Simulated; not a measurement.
# Be2Se6Mn2, PBEsol with spin-orbit coupling: a self-consistent calculation at fixed positions

Program: an electronic-structure code (development build), plane waves with its own PAW datasets. The cell is a known structure type with other elements put in, then strained and with its atoms displaced. It was generated, and needn't be a real material.

## Input

Lengths are in Å, energies in eV and positions fractional. Keys for the starting density, mixing and convergence are left out.

```yaml
crystal:
  lattice:
    - [3.811016, -0.019299, 0.0116]
    - [1.936141, -6.0121, 0.00149]
    - [-0.026734, -0.006258, -8.770096]
  atoms:
    - { symbol: Be, position: [0.749218, 0.505045, 0.764885] }
    - { symbol: Be, position: [0.259699, 0.488, 0.254684] }
    - { symbol: Se, position: [0.095658, 0.823484, 0.753822] }
    - { symbol: Se, position: [0.93083, 0.175036, 0.233951] }
    - { symbol: Mn, position: [0.000437, 0.03894, 0.00908] }
    - { symbol: Mn, position: [0.072693, 0.990044, 0.485957] }
    - { symbol: Se, position: [0.342588, 0.264887, 0.936818] }
    - { symbol: Se, position: [0.675029, 0.712036, 0.439861] }
    - { symbol: Se, position: [0.618428, 0.723674, 0.046144] }
    - { symbol: Se, position: [0.368261, 0.288766, 0.563198] }
kpoints:
  mp_grid: { grid: [5, 3, 2], shift: [0.5, 0.0, 0.5] }
magnetization:
  noncollinear: true
  spin_orbit: true
scf:
  occupations: { method: fermi_dirac }
hamiltonian:
  pseudopotentials: { kind: paw_fr }
  xc: pbesol
basis:
  ecutwfc: 420
```

## Result

- Free energy: -40462.4393 eV per cell, -4046.2439 eV per atom (its zero depends on the PAW datasets)
- Energy extrapolated to zero smearing: -40462.2228 eV per cell
- Valence electrons: 130
- k-points at the start of the run: 15
- Spin: spinor wavefunctions, with every site's spin moment under 0.01 μB

Electrons near each atom are the smooth valence density's integral over a sphere (radii in Å: Be 1.31, Se 1.40, Mn 1.40). The spheres may overlap, only waves up to 11 Å⁻¹ are summed, and the values aren't ionic charges.

| Atom | Electrons |
|---|---|
| Be 1 | 1.13 |
| Be 2 | 1.12 |
| Se 3 | 14.88 |
| Se 4 | 15.17 |
| Mn 5 | 14.84 |
| Mn 6 | 14.34 |
| Se 7 | 14.98 |
| Se 8 | 14.85 |
| Se 9 | 14.79 |
| Se 10 | 14.81 |

Long-wave Fourier components of the smooth valence density, as its integral over the cell times exp(-iG·r), in electrons:

| h k l | d, Å | Re | Im |
|---|---|---|---|
| 0 0 1 | 8.770 | 2.46 | -0.20 |
| 0 1 0 | 6.002 | 26.2 | -2.50 |
| 0 1 1 | 4.957 | -2.40 | -6.41 |
| 0 1 -1 | 4.950 | 8.56 | -2.70 |
| 0 0 2 | 4.385 | 35.5 | 0.76 |
| 1 1 0 | 3.643 | 9.86 | -9.23 |
| 1 0 0 | 3.622 | 13.4 | -6.94 |
| 0 1 2 | 3.543 | 1.72 | -0.35 |
| 0 1 -2 | 3.538 | 10.5 | -0.59 |
| 1 1 -1 | 3.371 | 25.8 | -2.28 |
| 1 1 1 | 3.358 | -23.0 | -5.09 |
| 1 0 -1 | 3.355 | -22.5 | 5.60 |
| 1 0 1 | 3.340 | 23.6 | -1.42 |
| 0 2 0 | 3.001 | -32.9 | -5.14 |

A later search on this cell and these settings reached a lower state, so the state above isn't the ground state.
